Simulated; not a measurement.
# Cd2Sc2F4, a composed functional: a self-consistent calculation at fixed positions

Program: an electronic-structure code (development build), plane waves with its own PAW datasets. The cell is a known structure type with other elements put in, at an estimated volume. It was generated, and needn't be a real material.

## Input

Lengths are in Å, energies in eV and positions fractional. Keys for the starting density, mixing and convergence are left out.

```yaml
crystal:
  lattice:
    - [1.691822, 2.930319, 0.0]
    - [-1.691822, 2.930319, 0.0]
    - [0.0, 0.0, 12.96344]
  atoms:
    - { symbol: Cd, position: [0.3333, 0.3334, 0.25] }
    - { symbol: Cd, position: [0.6666, 0.6667, 0.75] }
    - { symbol: Sc, position: [0.0, 0.0, 0.0] }
    - { symbol: Sc, position: [0.0, 0.0, 0.5] }
    - { symbol: F, position: [0.3333, 0.3334, 0.0818] }
    - { symbol: F, position: [0.6666, 0.6667, 0.5818] }
    - { symbol: F, position: [0.3333, 0.3334, 0.4182] }
    - { symbol: F, position: [0.6667, 0.6667, 0.9182] }
kpoints:
  mp_grid: { grid: [6, 6, 2], shift: [0.0, 0.0, 0.5] }
magnetization:
  spin_polarized: false
scf:
  occupations: { method: gaussian, width: 0.0625 }
  lower_state_search: "off"
hamiltonian:
  pseudopotentials: { kind: paw }
  xc: { exchange: { rpbe: 0.16, pbe: 0.84 }, correlation: pbe }
basis:
  ecutwfc: 420
```

## Result

- Free energy: -24023.5231 eV per cell, -3002.9404 eV per atom (its zero depends on the PAW datasets)
- Energy extrapolated to zero smearing: -24023.5074 eV per cell
- Valence electrons: 90
- k-points at the start of the run: 36
- Spin: not polarised

Electrons near each atom are the smooth valence density's integral over a sphere (radii in Å: Cd 1.40, Sc 1.40, F 0.96). The spheres may overlap, only waves up to 11 Å⁻¹ are summed, and the values aren't ionic charges.

| Atom | Electrons |
|---|---|
| Cd 1 | 18.71 |
| Cd 2 | 18.71 |
| Sc 3 | 9.68 |
| Sc 4 | 9.68 |
| F 5 | 6.76 |
| F 6 | 6.76 |
| F 7 | 6.76 |
| F 8 | 6.76 |

Long-wave Fourier components of the smooth valence density, as its integral over the cell times exp(-iG·r), in electrons:

| h k l | d, Å | Re | Im |
|---|---|---|---|
| 0 0 2 | 6.482 | -3.93 | 0.00 |
| 0 0 4 | 3.241 | 31.6 | 0.00 |
| 0 1 0 | 2.930 | -11.5 | 0.01 |
| 1 0 0 | 2.930 | -11.5 | -0.01 |
| 1 1 0 | 2.930 | -11.5 | 0.00 |
| 0 1 1 | 2.858 | -31.5 | 0.01 |
| 0 1 -1 | 2.858 | 31.5 | -0.01 |
| 1 0 1 | 2.858 | -31.5 | -0.01 |
| 1 0 -1 | 2.858 | 31.5 | 0.01 |
| 1 1 1 | 2.858 | 31.5 | 0.00 |
| 1 1 -1 | 2.858 | -31.5 | 0.00 |
| 0 1 2 | 2.670 | 18.5 | 0.00 |
| 0 1 -2 | 2.670 | 18.5 | 0.00 |
| 1 0 2 | 2.670 | 18.5 | 0.01 |

This state isn't known to be the ground state.
